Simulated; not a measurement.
# Yb4Cd2Sb4, PBE: a self-consistent calculation at fixed positions

Program: an electronic-structure code (development build), plane waves with its own PAW datasets. The cell is a crystal's, with a point defect. It was generated, and needn't be a real material.

## Input

Lengths are in Å, energies in eV and positions fractional. Keys for the starting density, mixing and convergence are left out.

```yaml
crystal:
  lattice:
    - [4.631826, -0.175157, -0.05424]
    - [2.646209, -8.845987, -0.17349]
    - [0.084301, -0.120639, -7.041008]
  atoms:
    - { symbol: Yb, position: [0.349563, 0.394689, 0.522029] }
    - { symbol: Yb, position: [0.727326, 0.571163, 0.988804] }
    - { symbol: Yb, position: [0.510958, 0.050873, 0.762037] }
    - { symbol: Yb, position: [0.47795, 0.961495, 0.271816] }
    - { symbol: Cd, position: [0.100719, 0.827385, 0.587067] }
    - { symbol: Sb, position: [0.913315, 0.207379, 0.095729] }
    - { symbol: Sb, position: [0.049131, 0.885008, 0.977967] }
    - { symbol: Cd, position: [0.98403, 0.116482, 0.526151] }
    - { symbol: Sb, position: [0.342633, 0.397349, 0.018413] }
    - { symbol: Sb, position: [0.677685, 0.670195, 0.486405] }
kpoints:
  mp_grid: { grid: [4, 2, 3], shift: [0.0, 0.5, 0.0] }
magnetization:
  spin_polarized: false
scf:
  occupations: { method: fermi_dirac }
  lower_state_search: "off"
hamiltonian:
  pseudopotentials: { kind: paw }
  xc: pbe
basis:
  ecutwfc: 420
```

## Result

- Free energy: -97629.8219 eV per cell, -9762.9822 eV per atom (its zero depends on the PAW datasets)
- Energy extrapolated to zero smearing: -97629.6265 eV per cell
- Valence electrons: 196
- k-points at the start of the run: 12
- Spin: not polarised

Electrons near each atom are the smooth valence density's integral over a sphere (radii in Å: Yb 1.40, Cd 1.40, Sb 1.40). The spheres may overlap, only waves up to 11 Å⁻¹ are summed, and the values aren't ionic charges.

| Atom | Electrons |
|---|---|
| Yb 1 | 21.92 |
| Yb 2 | 22.09 |
| Yb 3 | 22.12 |
| Yb 4 | 22.09 |
| Cd 5 | 18.95 |
| Sb 6 | 13.15 |
| Sb 7 | 13.24 |
| Cd 8 | 18.98 |
| Sb 9 | 13.32 |
| Sb 10 | 13.22 |

Long-wave Fourier components of the smooth valence density, as its integral over the cell times exp(-iG·r), in electrons:

| h k l | d, Å | Re | Im |
|---|---|---|---|
| 0 1 0 | 8.736 | 24.5 | -2.05 |
| 0 0 1 | 7.037 | -10.9 | 8.90 |
| 0 1 1 | 5.569 | -16.9 | 2.35 |
| 0 1 -1 | 5.395 | -14.3 | -4.76 |
| 1 1 0 | 4.553 | -3.51 | -2.74 |
| 1 0 0 | 4.387 | -14.3 | -2.70 |
| 0 2 0 | 4.368 | 31.3 | 5.19 |
| 1 1 1 | 3.876 | -28.0 | -7.46 |
| 1 1 -1 | 3.771 | 14.7 | -20.1 |
| 0 2 1 | 3.767 | 24.1 | -3.59 |
| 1 2 0 | 3.760 | 15.8 | -7.89 |
| 1 0 1 | 3.744 | 4.43 | 27.1 |
| 1 0 -1 | 3.702 | -4.87 | 18.3 |
| 0 2 -1 | 3.658 | 4.21 | -6.11 |

This state isn't known to be the ground state.
